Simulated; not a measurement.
# Ag2Mg4Pr2, a composed functional: a self-consistent calculation at fixed positions

Program: an electronic-structure code (development build), plane waves with its own PAW datasets. The cell is disordered. It was generated, and needn't be a real material.

## Input

Lengths are in Å, energies in eV and positions fractional. Keys for the starting density, mixing and convergence are left out.

```yaml
crystal:
  lattice:
    - [5.561695, -0.709311, -1.071061]
    - [-0.259639, 6.398041, 0.261046]
    - [0.852309, 0.661739, 5.499155]
  atoms:
    - { symbol: Ag, position: [0.325295, 0.379172, 0.930738] }
    - { symbol: Ag, position: [0.329375, 0.580521, 0.358718] }
    - { symbol: Mg, position: [0.195376, 0.036176, 0.695727] }
    - { symbol: Mg, position: [0.922931, 0.487779, 0.088767] }
    - { symbol: Mg, position: [0.569014, 0.77825, 0.947966] }
    - { symbol: Mg, position: [0.79889, 0.18117, 0.807252] }
    - { symbol: Pr, position: [0.850222, 0.651989, 0.553584] }
    - { symbol: Pr, position: [0.580165, 0.087379, 0.315978] }
kpoints:
  mp_grid: { grid: [3, 3, 3], shift: [0.0, 0.0, 0.0] }
magnetization:
  spin_polarized: false
scf:
  occupations: { method: fermi_dirac }
  lower_state_search: "off"
hamiltonian:
  pseudopotentials: { kind: paw }
  xc:
    exchange: { pbe: { weight: 1.0, kappa: 1.019, mu: 0.1274 } }
    correlation: lyp
basis:
  ecutwfc: 420
```

## Result

- Free energy: -36333.6759 eV per cell, -4541.7095 eV per atom (its zero depends on the PAW datasets)
- Energy extrapolated to zero smearing: -36333.1338 eV per cell
- Valence electrons: 104
- k-points at the start of the run: 14
- Spin: not polarised

Electrons near each atom are the smooth valence density's integral over a sphere (radii in Å: Ag 1.40, Mg 1.40, Pr 1.40). The spheres may overlap, only waves up to 11 Å⁻¹ are summed, and the values aren't ionic charges.

| Atom | Electrons |
|---|---|
| Ag 1 | 18.09 |
| Ag 2 | 18.08 |
| Mg 3 | 8.97 |
| Mg 4 | 9.12 |
| Mg 5 | 9.08 |
| Mg 6 | 9.12 |
| Pr 7 | 10.51 |
| Pr 8 | 10.49 |

Long-wave Fourier components of the smooth valence density, as its integral over the cell times exp(-iG·r), in electrons:

| h k l | d, Å | Re | Im |
|---|---|---|---|
| 0 1 0 | 6.247 | -19.4 | -2.47 |
| 1 0 0 | 5.622 | -13.0 | -8.94 |
| 0 0 1 | 5.537 | 7.31 | 3.03 |
| 1 -1 0 | 4.572 | 1.65 | 15.8 |
| 0 1 1 | 4.480 | 2.88 | -0.96 |
| 1 0 -1 | 3.996 | -1.74 | -8.77 |
| 1 0 1 | 3.896 | -6.51 | 9.33 |
| 0 1 -1 | 3.874 | -16.6 | -26.1 |
| 1 1 0 | 3.872 | -5.40 | 11.1 |
| 1 -1 -1 | 3.768 | -2.79 | -5.91 |
| 1 -1 1 | 3.325 | 12.7 | 24.2 |
| 1 1 1 | 3.288 | 0.48 | -1.40 |
| 0 2 0 | 3.123 | 10.4 | -13.7 |
| 1 1 -1 | 3.070 | -20.7 | -1.36 |

This state isn't known to be the ground state.
